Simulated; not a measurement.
# Y3Ag3Mg3, r2SCAN: a self-consistent calculation at fixed positions

Program: an electronic-structure code (development build), plane waves with its own PAW datasets. The cell is strained, with displaced atoms. It was generated, and needn't be a real material.

## Input

Lengths are in Å, energies in eV and positions fractional. Keys for the starting density, mixing and convergence are left out.

```yaml
crystal:
  lattice:
    - [3.807386, 6.606454, -0.040908]
    - [-3.779399, 6.590295, -0.074262]
    - [0.018016, -0.035915, 4.082934]
  atoms:
    - { symbol: "Y", position: [0.623862, 0.376299, 0.501454] }
    - { symbol: "Y", position: [0.416684, 0.013952, 0.495392] }
    - { symbol: "Y", position: [0.020741, 0.609944, 0.517699] }
    - { symbol: Ag, position: [0.329432, 0.332389, 0.001462] }
    - { symbol: Ag, position: [0.691834, 0.655937, 0.056783] }
    - { symbol: Ag, position: [0.996977, 0.955083, 0.527911] }
    - { symbol: Mg, position: [0.247014, 0.743666, 0.001488] }
    - { symbol: Mg, position: [0.749868, 0.010265, 0.031885] }
    - { symbol: Mg, position: [0.016935, 0.271007, 0.032127] }
kpoints:
  mp_grid: { grid: [3, 3, 5], shift: [0.0, 0.0, 0.0] }
magnetization:
  spin_polarized: false
scf:
  occupations: { method: fermi_dirac, width: 0.0344 }
  lower_state_search: "off"
hamiltonian:
  pseudopotentials: { kind: paw }
  xc: r2scan
basis:
  ecutwfc: 500
```

## Result

- Free energy: -40171.5273 eV per cell, -4463.5030 eV per atom (its zero depends on the PAW datasets)
- Energy extrapolated to zero smearing: -40171.5157 eV per cell
- Valence electrons: 120
- k-points at the start of the run: 23
- Spin: not polarised

Electrons near each atom are the smooth valence density's integral over a sphere (radii in Å: Y 1.40, Ag 1.40, Mg 1.40). The spheres may overlap, only waves up to 11 Å⁻¹ are summed, and the values aren't ionic charges.

| Atom | Electrons |
|---|---|
| Y 1 | 8.76 |
| Y 2 | 8.76 |
| Y 3 | 8.93 |
| Ag 4 | 18.28 |
| Ag 5 | 18.18 |
| Ag 6 | 18.35 |
| Mg 7 | 9.03 |
| Mg 8 | 9.13 |
| Mg 9 | 9.01 |

Long-wave Fourier components of the smooth valence density, as its integral over the cell times exp(-iG·r), in electrons:

| h k l | d, Å | Re | Im |
|---|---|---|---|
| 1 1 0 | 6.598 | -0.42 | 9.36 |
| 1 0 0 | 6.589 | 6.73 | 1.01 |
| 0 1 0 | 6.565 | 1.50 | 2.27 |
| 0 0 1 | 4.082 | 17.4 | -5.46 |
| 2 1 0 | 3.812 | 28.0 | 2.49 |
| 1 2 0 | 3.798 | 23.8 | 13.3 |
| 1 -1 0 | 3.793 | 23.4 | -4.78 |
| 1 1 -1 | 3.499 | -13.0 | -9.33 |
| 0 1 -1 | 3.493 | -19.6 | -7.56 |
| 1 0 -1 | 3.472 | -19.6 | -5.17 |
| 1 0 1 | 3.469 | -8.31 | 1.84 |
| 1 1 1 | 3.445 | -23.1 | 1.03 |
| 0 1 1 | 3.442 | -16.8 | -1.36 |
| 2 2 0 | 3.299 | 2.99 | 12.2 |

This state isn't known to be the ground state.
